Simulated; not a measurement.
# Sb2Te3, r2SCAN: a self-consistent calculation at fixed positions

Program: an electronic-structure code (development build), plane waves with its own PAW datasets. The cell is a known structure type with other elements put in, then strained and with its atoms displaced. It was generated, and needn't be a real material.

## Input

Lengths are in Å, energies in eV and positions fractional. Keys for the starting density, mixing and convergence are left out.

```yaml
crystal:
  lattice:
    - [2.29182, 3.685988, -0.048264]
    - [-2.104729, 3.577971, 0.019953]
    - [-0.219855, -2.459053, 9.883953]
  atoms:
    - { symbol: Sb, position: [0.453882, 0.381192, 0.16406] }
    - { symbol: Sb, position: [0.636102, 0.54164, 0.771099] }
    - { symbol: Te, position: [0.092541, 0.019227, 0.012284] }
    - { symbol: Te, position: [0.724327, 0.759634, 0.371036] }
    - { symbol: Te, position: [0.161871, 0.258913, 0.614974] }
kpoints:
  mp_grid: { grid: [5, 5, 2], shift: [0.0, 0.0, 0.5] }
magnetization:
  spin_polarized: false
scf:
  occupations: { method: fermi_dirac }
  lower_state_search: "off"
hamiltonian:
  pseudopotentials: { kind: paw }
  xc: r2scan
basis:
  ecutwfc: 500
```

## Result

- Free energy: -33981.7725 eV per cell, -6796.3545 eV per atom (its zero depends on the PAW datasets)
- Energy extrapolated to zero smearing: -33981.7503 eV per cell
- Valence electrons: 78
- k-points at the start of the run: 25
- Spin: not polarised

Electrons near each atom are the smooth valence density's integral over a sphere (radii in Å: Sb 1.40, Te 1.40). The spheres may overlap, only waves up to 11 Å⁻¹ are summed, and the values aren't ionic charges.

| Atom | Electrons |
|---|---|
| Sb 1 | 13.05 |
| Sb 2 | 12.99 |
| Te 3 | 14.14 |
| Te 4 | 14.07 |
| Te 5 | 14.05 |

Long-wave Fourier components of the smooth valence density, as the integral over the cell of the density times exp(-iG·r), in electrons:

| h k l | d, Å | Re | Im |
|---|---|---|---|
| 0 0 1 | 9.871 | 2.40 | -0.29 |
| 0 0 2 | 4.935 | -3.50 | -9.04 |
| 1 0 0 | 3.796 | -3.43 | 0.30 |
| 1 0 -1 | 3.748 | -3.31 | -13.2 |
| 0 1 0 | 3.658 | -6.38 | -5.50 |
| 1 1 -1 | 3.604 | 7.40 | 0.05 |
| 0 1 -1 | 3.549 | -0.75 | 1.12 |
| 1 1 0 | 3.519 | -2.39 | -13.4 |
| 1 0 1 | 3.369 | 3.23 | -0.75 |
| 0 1 1 | 3.323 | 11.2 | -8.38 |
| 0 0 3 | 3.290 | 10.1 | -9.81 |
| 1 0 -2 | 3.270 | 42.8 | -10.8 |
| 1 1 -2 | 3.267 | -3.86 | 2.98 |
| 0 1 -2 | 3.092 | 46.2 | -5.39 |

This state isn't known to be the ground state.
